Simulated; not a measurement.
# Bi4Co4O12, PBE +U: a self-consistent calculation at fixed positions

Program: an electronic-structure code (development build), plane waves with its own PAW datasets. The cell is a known structure type with other elements put in, at an estimated volume. It was generated, and needn't be a real material.

## Input

Lengths are in Å, energies in eV and positions fractional. Keys for the starting density, mixing and convergence are left out.

```yaml
crystal:
  lattice:
    - [11.02584503, 0.0, 0.0]
    - [-2.75646076, 4.77434173, 0.0]
    - [-2.75646076, 1.59144724, 4.56867329]
  atoms:
    - { symbol: Bi, position: [0.0, 0.0, 0.0] }
    - { symbol: Bi, position: [0.5, 0.0, 0.0] }
    - { symbol: Bi, position: [0.25, 0.5, 0.5] }
    - { symbol: Bi, position: [0.75, 0.5, 0.5] }
    - { symbol: Co, position: [0.1104, 0.7792, 0.6624] }
    - { symbol: Co, position: [0.6104, 0.7792, 0.6624] }
    - { symbol: Co, position: [0.3604, 0.2792, 0.1624] }
    - { symbol: Co, position: [0.8604, 0.2792, 0.1624] }
    - { symbol: O, position: [0.19885, 0.0657, 0.8551] }
    - { symbol: O, position: [0.69885, 0.0657, 0.8551] }
    - { symbol: O, position: [0.46715, 0.4769, 0.8551] }
    - { symbol: O, position: [0.96715, 0.4769, 0.8551] }
    - { symbol: O, position: [0.26155, 0.6023, 0.8551] }
    - { symbol: O, position: [0.76155, 0.6023, 0.8551] }
    - { symbol: O, position: [0.21715, 0.1023, 0.3551] }
    - { symbol: O, position: [0.71715, 0.1023, 0.3551] }
    - { symbol: O, position: [0.01155, 0.5657, 0.3551] }
    - { symbol: O, position: [0.51155, 0.5657, 0.3551] }
    - { symbol: O, position: [0.44885, 0.9769, 0.3551] }
    - { symbol: O, position: [0.94885, 0.9769, 0.3551] }
kpoints:
  mp_grid: { grid: [2, 4, 4], shift: [0.0, 0.0, 0.0] }
magnetization:
  spin_polarized: true
scf:
  occupations: { method: fermi_dirac }
hamiltonian:
  pseudopotentials: { kind: paw }
  xc: pbe
  hubbard:
    projectors: all-electron-ortho-atomic
    sites: [{ species: Co, l: d, u: 1.88, j: 0.55 }]
basis:
  ecutwfc: 420
```

## Result

- Free energy: -76887.4621 eV per cell, -3844.3731 eV per atom (its zero depends on the PAW datasets)
- Energy extrapolated to zero smearing: -76887.4458 eV per cell
- Valence electrons: 200
- k-points at the start of the run: 20 (the crystal's symmetry wasn't imposed)
- Spin: collinear
- Total spin moment of the cell: about 0.0 μB

Electrons near each atom are the smooth valence density's integral over a sphere (radii in Å: Bi 1.40, Co 1.39, O 0.95). The spheres may overlap, only waves up to 11 Å⁻¹ are summed, and the values aren't ionic charges. The spin moments are the program's own, from other spheres that don't overlap.

| Atom | Electrons | Spin moment, μB |
|---|---|---|
| Bi 1 | 12.71 | 0.00 |
| Bi 2 | 12.71 | 0.00 |
| Bi 3 | 12.71 | 0.00 |
| Bi 4 | 12.71 | 0.00 |
| Co 5 | 17.15 | 0.01 |
| Co 6 | 17.15 | -0.01 |
| Co 7 | 17.15 | 0.07 |
| Co 8 | 17.15 | -0.07 |
| O 9 | 5.66 | 0.02 |
| O 10 | 5.66 | -0.02 |
| O 11 | 5.66 | -0.01 |
| O 12 | 5.66 | 0.01 |
| O 13 | 5.66 | -0.01 |
| O 14 | 5.66 | 0.01 |
| O 15 | 5.66 | 0.03 |
| O 16 | 5.66 | -0.03 |
| O 17 | 5.66 | -0.03 |
| O 18 | 5.66 | 0.03 |
| O 19 | 5.66 | 0.02 |
| O 20 | 5.66 | -0.02 |

Long-wave Fourier components of the smooth valence density, as the integral over the cell of the density times exp(-iG·r), in electrons:

| h k l | d, Å | Re | Im |
|---|---|---|---|
| 0 1 1 | 3.917 | -24.1 | -33.1 |
| 2 0 -1 | 3.917 | -24.2 | 33.1 |
| 2 -1 0 | 3.917 | -24.1 | -33.1 |
| 0 1 -1 | 2.784 | 56.0 | -20.0 |
| 2 0 1 | 2.784 | 56.0 | 19.9 |
| 2 -1 -2 | 2.784 | 56.0 | -19.9 |
| 2 1 0 | 2.756 | 57.3 | -0.01 |
| 2 -2 -1 | 2.756 | 57.3 | 0.00 |
| 4 -1 -1 | 2.756 | 57.3 | 0.00 |
| 0 1 2 | 2.377 | 0.03 | -0.01 |
| 2 -1 1 | 2.377 | 0.03 | -0.01 |
| 2 1 1 | 2.360 | 17.1 | -13.2 |
| 2 1 -1 | 2.360 | -17.2 | -13.2 |
| 2 -2 0 | 2.360 | 17.1 | -13.2 |

This state isn't known to be the ground state.
